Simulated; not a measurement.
# Ni3DyB2, PBE: a self-consistent calculation at fixed positions

Program: an electronic-structure code (development build), plane waves with its own PAW datasets. The cell is a known structure type with other elements put in, then strained and with its atoms displaced. It was generated, and needn't be a real material.

## Input

Lengths are in Å, energies in eV and positions fractional. Keys for the starting density, mixing and convergence are left out.

```yaml
crystal:
  lattice:
    - [4.902055, -0.007999, -0.051589]
    - [-2.457955, 4.327359, 0.029938]
    - [-0.031254, 0.002899, 2.982733]
  atoms:
    - { symbol: Ni, position: [0.49911, 0.998335, 0.495677] }
    - { symbol: Ni, position: [0.48551, 0.495422, 0.496387] }
    - { symbol: Ni, position: [0.005302, 0.499018, 0.493363] }
    - { symbol: Dy, position: [0.995148, 0.002671, 0.997374] }
    - { symbol: B, position: [0.325942, 0.660619, 0.994662] }
    - { symbol: B, position: [0.669084, 0.335224, 0.005888] }
kpoints:
  mp_grid: { grid: [4, 4, 6], shift: [0.0, 0.5, 0.0] }
magnetization:
  spin_polarized: false
scf:
  occupations: { method: fermi_dirac }
  lower_state_search: "off"
hamiltonian:
  pseudopotentials: { kind: paw }
  xc: pbe
basis:
  ecutwfc: 420
```

## Result

- Free energy: -28435.0635 eV per cell, -4739.1772 eV per atom (its zero depends on the PAW datasets)
- Energy extrapolated to zero smearing: -28434.6773 eV per cell
- Valence electrons: 80
- k-points at the start of the run: 48
- Spin: not polarised

Electrons near each atom are the smooth valence density's integral over a sphere (radii in Å: Ni 1.38, Dy 1.40, B 1.15). The spheres may overlap, only waves up to 11 Å⁻¹ are summed, and the values aren't ionic charges.

| Atom | Electrons |
|---|---|
| Ni 1 | 18.39 |
| Ni 2 | 18.46 |
| Ni 3 | 18.51 |
| Dy 4 | 18.07 |
| B 5 | 3.14 |
| B 6 | 3.03 |

Long-wave Fourier components of the smooth valence density, as its integral over the cell times exp(-iG·r), in electrons:

| h k l | d, Å | Re | Im |
|---|---|---|---|
| 0 1 0 | 4.323 | -2.10 | -0.68 |
| 1 -1 0 | 4.270 | -2.08 | 2.40 |
| 1 0 0 | 4.258 | -1.87 | -1.58 |
| 0 0 1 | 2.982 | -25.3 | -1.05 |
| 1 -2 0 | 2.488 | 0.40 | -0.12 |
| 1 1 0 | 2.481 | 0.33 | 1.81 |
| 1 -1 -1 | 2.467 | 22.1 | -1.54 |
| 1 0 -1 | 2.463 | 22.0 | 1.62 |
| 0 1 1 | 2.457 | 21.9 | 0.75 |
| 0 1 -1 | 2.453 | 22.0 | -0.52 |
| 2 -1 0 | 2.451 | 0.48 | -0.10 |
| 1 -1 1 | 2.423 | 21.7 | -0.05 |
| 1 0 1 | 2.423 | 21.8 | 2.15 |
| 0 2 0 | 2.162 | 42.1 | 0.65 |

This state isn't known to be the ground state.
